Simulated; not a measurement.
# In2Ge4Pr4, a composed functional: a self-consistent calculation at fixed positions

Program: an electronic-structure code (development build), plane waves with its own PAW datasets. The cell matches entry 1536960 of the Crystallography Open Database, at 1.018 times its volume per atom.

## Input

Lengths are in Å, energies in eV and positions fractional. Keys for the starting density, mixing and convergence are left out.

```yaml
crystal:
  lattice:
    - [7.576702, 0.0, 0.0]
    - [0.0, 7.576702, 0.0]
    - [0.0, 0.0, 4.372699]
  atoms:
    - { symbol: In, position: [0.0, 0.0, 0.0] }
    - { symbol: In, position: [0.5, 0.5, 0.0] }
    - { symbol: Ge, position: [0.38147, 0.88147, 0.0] }
    - { symbol: Ge, position: [0.11853, 0.38147, 0.0] }
    - { symbol: Ge, position: [0.61853, 0.11853, 0.0] }
    - { symbol: Ge, position: [0.88147, 0.61853, 0.0] }
    - { symbol: Pr, position: [0.17917, 0.67917, 0.5] }
    - { symbol: Pr, position: [0.32083, 0.17917, 0.5] }
    - { symbol: Pr, position: [0.82083, 0.32083, 0.5] }
    - { symbol: Pr, position: [0.67917, 0.82083, 0.5] }
kpoints:
  mp_grid: { grid: [3, 3, 4], shift: [0.5, 0.5, 0.5] }
magnetization:
  spin_polarized: false
scf:
  occupations: { method: methfessel_paxton, width: 0.1179 }
hamiltonian:
  pseudopotentials: { kind: paw }
  xc: { exchange: r2scan, correlation: pbe }
basis:
  ecutwfc: 500
```

## Result

- Free energy: -56225.0957 eV per cell, -5622.5096 eV per atom (its zero depends on the PAW datasets)
- Energy extrapolated to zero smearing: -56225.1060 eV per cell
- Valence electrons: 134
- k-points at the start of the run: 18 (the crystal's symmetry wasn't imposed)
- Spin: not polarised

Electrons near each atom are the smooth valence density's integral over a sphere (radii in Å: In 1.40, Ge 1.40, Pr 1.40). The spheres may overlap, only waves up to 11 Å⁻¹ are summed, and the values aren't ionic charges.

| Atom | Electrons |
|---|---|
| In 1 | 11.41 |
| In 2 | 11.42 |
| Ge 3 | 13.06 |
| Ge 4 | 13.06 |
| Ge 5 | 13.06 |
| Ge 6 | 13.06 |
| Pr 7 | 10.39 |
| Pr 8 | 10.39 |
| Pr 9 | 10.39 |
| Pr 10 | 10.39 |

Long-wave Fourier components of the smooth valence density, as its integral over the cell times exp(-iG·r), in electrons:

| h k l | d, Å | Re | Im |
|---|---|---|---|
| 1 1 0 | 5.357 | -12.3 | 0.00 |
| 1 -1 0 | 5.357 | -12.3 | 0.00 |
| 0 0 1 | 4.373 | 32.3 | 0.00 |
| 0 2 0 | 3.788 | 3.13 | 0.00 |
| 2 0 0 | 3.788 | 3.13 | 0.00 |
| 1 2 0 | 3.388 | 9.98 | 0.00 |
| 1 -2 0 | 3.388 | -10.0 | 0.00 |
| 2 1 0 | 3.388 | -10.0 | 0.00 |
| 2 -1 0 | 3.388 | 9.98 | 0.00 |
| 1 1 1 | 3.388 | -0.92 | -0.01 |
| 1 1 -1 | 3.388 | -0.92 | 0.01 |
| 1 -1 1 | 3.388 | -0.92 | -0.01 |
| 1 -1 -1 | 3.388 | -0.92 | 0.01 |
| 0 2 1 | 2.863 | 30.4 | 0.02 |

This state isn't known to be the ground state.
